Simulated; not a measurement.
# Tl4Pt2Sr2, a composed functional: a self-consistent calculation at fixed positions

Program: an electronic-structure code (development build), plane waves with its own PAW datasets. The cell is a known structure type with other elements put in, at an estimated volume. It was generated, and needn't be a real material.

## Input

Lengths are in Å, energies in eV and positions fractional. Keys for the starting density, mixing and convergence are left out.

```yaml
crystal:
  lattice:
    - [4.550549, 0.0, 0.0]
    - [2.275274, -5.570779, 0.0]
    - [0.0, 0.0, -8.246858]
  atoms:
    - { symbol: Tl, position: [0.14675, 0.7065, 0.44842] }
    - { symbol: Tl, position: [0.85325, 0.2935, 0.94842] }
    - { symbol: Tl, position: [0.85325, 0.2935, 0.55158] }
    - { symbol: Tl, position: [0.14675, 0.7065, 0.05158] }
    - { symbol: Pt, position: [0.28169, 0.43662, 0.75] }
    - { symbol: Pt, position: [0.71831, 0.56338, 0.25] }
    - { symbol: Sr, position: [0.43484, 0.13032, 0.25] }
    - { symbol: Sr, position: [0.56516, 0.86968, 0.75] }
kpoints:
  mp_grid: { grid: [3, 2, 1], shift: [0, 0, 0] }
magnetization:
  spin_polarized: false
scf:
  occupations: { method: fermi_dirac }
hamiltonian:
  pseudopotentials: { kind: paw }
  xc: { preset: r2scan0, exx: 0.201 }
basis:
  ecutwfc: 500
```

## Result

The hybrid ran on the mesh above. Its free energy and density were then corrected to a 4×3×3 mesh, by adding the change that an r2SCAN run showed between the two meshes.

- Free energy: -78008.3657 eV per cell, -9751.0457 eV per atom (its zero depends on the PAW datasets)
- Valence electrons: 108
- k-points at the start of the run: 4
- Spin: not polarised

Electrons near each atom are the smooth valence density's integral over a sphere (radii in Å: Tl 1.40, Pt 1.40, Sr 1.40). The spheres may overlap, only waves up to 11 Å⁻¹ are summed, and the values aren't ionic charges.

| Atom | Electrons |
|---|---|
| Tl 1 | 11.34 |
| Tl 2 | 11.34 |
| Tl 3 | 11.34 |
| Tl 4 | 11.34 |
| Pt 5 | 17.00 |
| Pt 6 | 17.00 |
| Sr 7 | 8.00 |
| Sr 8 | 8.00 |

Long-wave Fourier components of the smooth valence density, as its integral over the cell times exp(-iG·r), in electrons:

| h k l | d, Å | Re | Im |
|---|---|---|---|
| 0 1 0 | 5.571 | -29.8 | 0.00 |
| 0 1 1 | 4.616 | 13.3 | 0.00 |
| 0 1 -1 | 4.616 | -13.3 | 0.00 |
| 1 1 0 | 4.213 | 5.23 | 0.00 |
| 1 0 0 | 4.213 | 5.25 | 0.00 |
| 0 0 2 | 4.123 | -11.0 | 0.00 |
| 1 1 1 | 3.752 | -12.4 | 0.00 |
| 1 1 -1 | 3.752 | 12.4 | 0.00 |
| 1 0 1 | 3.752 | 12.4 | 0.00 |
| 1 0 -1 | 3.752 | -12.4 | 0.00 |
| 0 1 2 | 3.314 | 8.50 | 0.00 |
| 0 1 -2 | 3.314 | 8.50 | 0.00 |
| 1 0 2 | 2.947 | 25.7 | 0.00 |
| 1 0 -2 | 2.947 | 25.7 | 0.00 |

This state isn't known to be the ground state.
